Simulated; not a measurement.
# Al4Au4, a composed functional: a self-consistent calculation at fixed positions

Program: an electronic-structure code (development build), plane waves with its own PAW datasets. The cell is a crystal's, with a point defect. It was generated, and needn't be a real material.

## Input

Lengths are in Å, energies in eV and positions fractional. Keys for the starting density, mixing and convergence are left out.

```yaml
crystal:
  lattice:
    - [6.339801, -0.036197, 0.079631]
    - [-0.018826, 3.209672, -0.015343]
    - [-0.264644, -0.027154, 6.311578]
  atoms:
    - { symbol: Al, position: [0.310994, 0.225212, 0.939565] }
    - { symbol: Al, position: [0.67262, 0.741799, 0.063385] }
    - { symbol: Au, position: [0.436268, 0.28137, 0.313725] }
    - { symbol: Au, position: [0.542056, 0.851384, 0.689432] }
    - { symbol: Al, position: [0.96915, 0.247705, 0.189321] }
    - { symbol: Au, position: [0.001802, 0.789138, 0.840086] }
    - { symbol: Al, position: [0.795327, 0.265068, 0.562218] }
    - { symbol: Au, position: [0.185908, 0.741871, 0.459529] }
kpoints:
  mp_grid: { grid: [3, 6, 3], shift: [0.5, 0.5, 0.0] }
magnetization:
  spin_polarized: false
scf:
  occupations: { method: fermi_dirac }
  lower_state_search: "off"
hamiltonian:
  pseudopotentials: { kind: paw }
  xc: { exchange: slater, correlation: pbe }
basis:
  ecutwfc: 420
```

## Result

- Free energy: -53089.5123 eV per cell, -6636.1890 eV per atom (its zero depends on the PAW datasets)
- Energy extrapolated to zero smearing: -53089.4711 eV per cell
- Valence electrons: 88
- k-points at the start of the run: 27
- Spin: not polarised

Electrons near each atom are the smooth valence density's integral over a sphere (radii in Å: Al 1.40, Au 1.40). The spheres may overlap, only waves up to 11 Å⁻¹ are summed, and the values aren't ionic charges.

| Atom | Electrons |
|---|---|
| Al 1 | 2.39 |
| Al 2 | 2.35 |
| Au 3 | 18.24 |
| Au 4 | 18.21 |
| Al 5 | 2.29 |
| Au 6 | 18.10 |
| Al 7 | 2.49 |
| Au 8 | 18.21 |

Long-wave Fourier components of the smooth valence density, as its integral over the cell times exp(-iG·r), in electrons:

| h k l | d, Å | Re | Im |
|---|---|---|---|
| 1 0 0 | 6.337 | -7.46 | -15.6 |
| 0 0 1 | 6.314 | -17.4 | 8.91 |
| 1 0 -1 | 4.540 | 24.0 | 3.55 |
| 1 0 1 | 4.409 | 0.49 | 22.3 |
| 0 1 0 | 3.209 | 7.38 | 20.8 |
| 2 0 0 | 3.169 | 22.0 | -6.08 |
| 0 0 2 | 3.157 | -11.0 | 16.4 |
| 1 -1 0 | 2.877 | -5.48 | -13.2 |
| 0 1 -1 | 2.872 | 25.1 | -14.6 |
| 2 0 -1 | 2.866 | -3.86 | -6.15 |
| 1 0 -2 | 2.860 | 2.68 | -19.8 |
| 0 1 1 | 2.850 | -24.0 | 6.82 |
| 1 1 0 | 2.849 | 1.59 | 19.1 |
| 2 0 1 | 2.799 | 17.2 | 18.9 |

This state isn't known to be the ground state.
